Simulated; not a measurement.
# Ni2YAs2, BLYP: a self-consistent calculation at fixed positions

Program: an electronic-structure code (development build), plane waves with its own PAW datasets. The cell is a known structure type with other elements put in, then strained and with its atoms displaced. It was generated, and needn't be a real material.

## Input

Lengths are in Å, energies in eV and positions fractional. Keys for the starting density, mixing and convergence are left out.

```yaml
crystal:
  lattice:
    - [-0.039267, 3.861595, -0.000178]
    - [3.963992, -0.039267, 0.093843]
    - [1.849782, 1.911377, -4.761859]
  atoms:
    - { symbol: Ni, position: [0.738475, 0.259826, 0.489373] }
    - { symbol: Ni, position: [0.240643, 0.750158, 0.486272] }
    - { symbol: "Y", position: [0.989619, 0.004308, 0.008036] }
    - { symbol: As, position: [0.357208, 0.381488, 0.268547] }
    - { symbol: As, position: [0.600298, 0.638973, 0.7365] }
kpoints:
  mp_grid: { grid: [5, 5, 4], shift: [0.5, 0.5, 0.0] }
magnetization:
  spin_polarized: false
scf:
  occupations: { method: fermi_dirac }
  lower_state_search: "off"
hamiltonian:
  pseudopotentials: { kind: paw }
  xc: blyp
basis:
  ecutwfc: 420
```

## Result

- Free energy: -25293.3796 eV per cell, -5058.6759 eV per atom (its zero depends on the PAW datasets)
- Energy extrapolated to zero smearing: -25293.3469 eV per cell
- Valence electrons: 77
- k-points at the start of the run: 51
- Spin: not polarised

Electrons near each atom are the smooth valence density's integral over a sphere (radii in Å: Ni 1.38, Y 1.40, As 1.40). The spheres may overlap, only waves up to 11 Å⁻¹ are summed, and the values aren't ionic charges.

| Atom | Electrons |
|---|---|
| Ni 1 | 18.36 |
| Ni 2 | 18.39 |
| Y 3 | 8.99 |
| As 4 | 14.88 |
| As 5 | 14.64 |

Long-wave Fourier components of the smooth valence density, as its integral over the cell times exp(-iG·r), in electrons:

| h k l | d, Å | Re | Im |
|---|---|---|---|
| 0 0 1 | 4.805 | -26.6 | -2.82 |
| 0 1 0 | 3.724 | -10.1 | 0.87 |
| 0 1 1 | 3.602 | -7.02 | 0.72 |
| 1 0 0 | 3.583 | -9.90 | -1.75 |
| 1 0 1 | 3.582 | -7.42 | -1.55 |
| 1 -1 0 | 2.793 | -2.70 | 1.67 |
| 1 1 1 | 2.737 | -2.51 | -1.96 |
| 0 1 -1 | 2.550 | 19.0 | -0.63 |
| 1 0 -1 | 2.466 | 17.6 | 2.44 |
| 1 0 2 | 2.465 | 19.0 | 1.41 |
| 1 -1 1 | 2.450 | 25.6 | 3.93 |
| 0 1 2 | 2.435 | 16.8 | -2.02 |
| 1 1 0 | 2.413 | 28.1 | 0.98 |
| 0 0 2 | 2.402 | 10.8 | 3.84 |

This state isn't known to be the ground state.
